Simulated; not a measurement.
# Rh3Pa, PBE: a self-consistent calculation at fixed positions

Program: an electronic-structure code (development build), plane waves with its own PAW datasets. The cell matches entry 1523566 of the Crystallography Open Database, at 1.045 times its volume per atom.

## Input

Lengths are in Å, energies in eV and positions fractional. Keys for the starting density, mixing and convergence are left out.

```yaml
crystal:
  lattice:
    - [4.096283, 0.0, 0.0]
    - [0.0, 4.096283, 0.0]
    - [0.0, 0.0, 4.096283]
  atoms:
    - { symbol: Rh, position: [0.0, 0.5, 0.5] }
    - { symbol: Rh, position: [0.5, 0.0, 0.5] }
    - { symbol: Rh, position: [0.5, 0.5, 0.0] }
    - { symbol: Pa, position: [0.0, 0.0, 0.0] }
kpoints:
  mp_grid: { grid: [5, 5, 5], shift: [0.5, 0.5, 0.5] }
magnetization:
  spin_polarized: false
scf:
  occupations: { method: fermi_dirac }
  lower_state_search: "off"
hamiltonian:
  pseudopotentials: { kind: paw }
  xc: pbe
basis:
  ecutwfc: 420
```

## Result

- Free energy: -32860.0210 eV per cell, -8215.0053 eV per atom (its zero depends on the PAW datasets)
- Energy extrapolated to zero smearing: -32859.9598 eV per cell
- Valence electrons: 64
- k-points at the start of the run: 10
- Spin: not polarised

Electrons near each atom are the smooth valence density's integral over a sphere (radii in Å: Rh 1.40, Pa 1.40). The spheres may overlap, only waves up to 11 Å⁻¹ are summed, and the values aren't ionic charges.

| Atom | Electrons |
|---|---|
| Rh 1 | 16.32 |
| Rh 2 | 16.32 |
| Rh 3 | 16.32 |
| Pa 4 | 9.87 |

Long-wave Fourier components of the smooth valence density, as its integral over the cell times exp(-iG·r), in electrons:

| h k l | d, Å | Re | Im |
|---|---|---|---|
| 0 0 1 | 4.096 | -5.85 | 0.00 |
| 0 1 0 | 4.096 | -5.85 | 0.00 |
| 1 0 0 | 4.096 | -5.85 | 0.00 |
| 0 1 1 | 2.897 | -6.02 | 0.00 |
| 0 1 -1 | 2.897 | -6.02 | 0.00 |
| 1 0 1 | 2.897 | -6.02 | 0.00 |
| 1 0 -1 | 2.897 | -6.02 | 0.00 |
| 1 1 0 | 2.897 | -6.02 | 0.00 |
| 1 -1 0 | 2.897 | -6.02 | 0.00 |
| 1 1 1 | 2.365 | 27.8 | 0.00 |
| 1 1 -1 | 2.365 | 27.8 | 0.00 |
| 1 -1 1 | 2.365 | 27.8 | 0.00 |
| 1 -1 -1 | 2.365 | 27.8 | 0.00 |
| 0 0 2 | 2.048 | 22.4 | 0.00 |

This state isn't known to be the ground state.
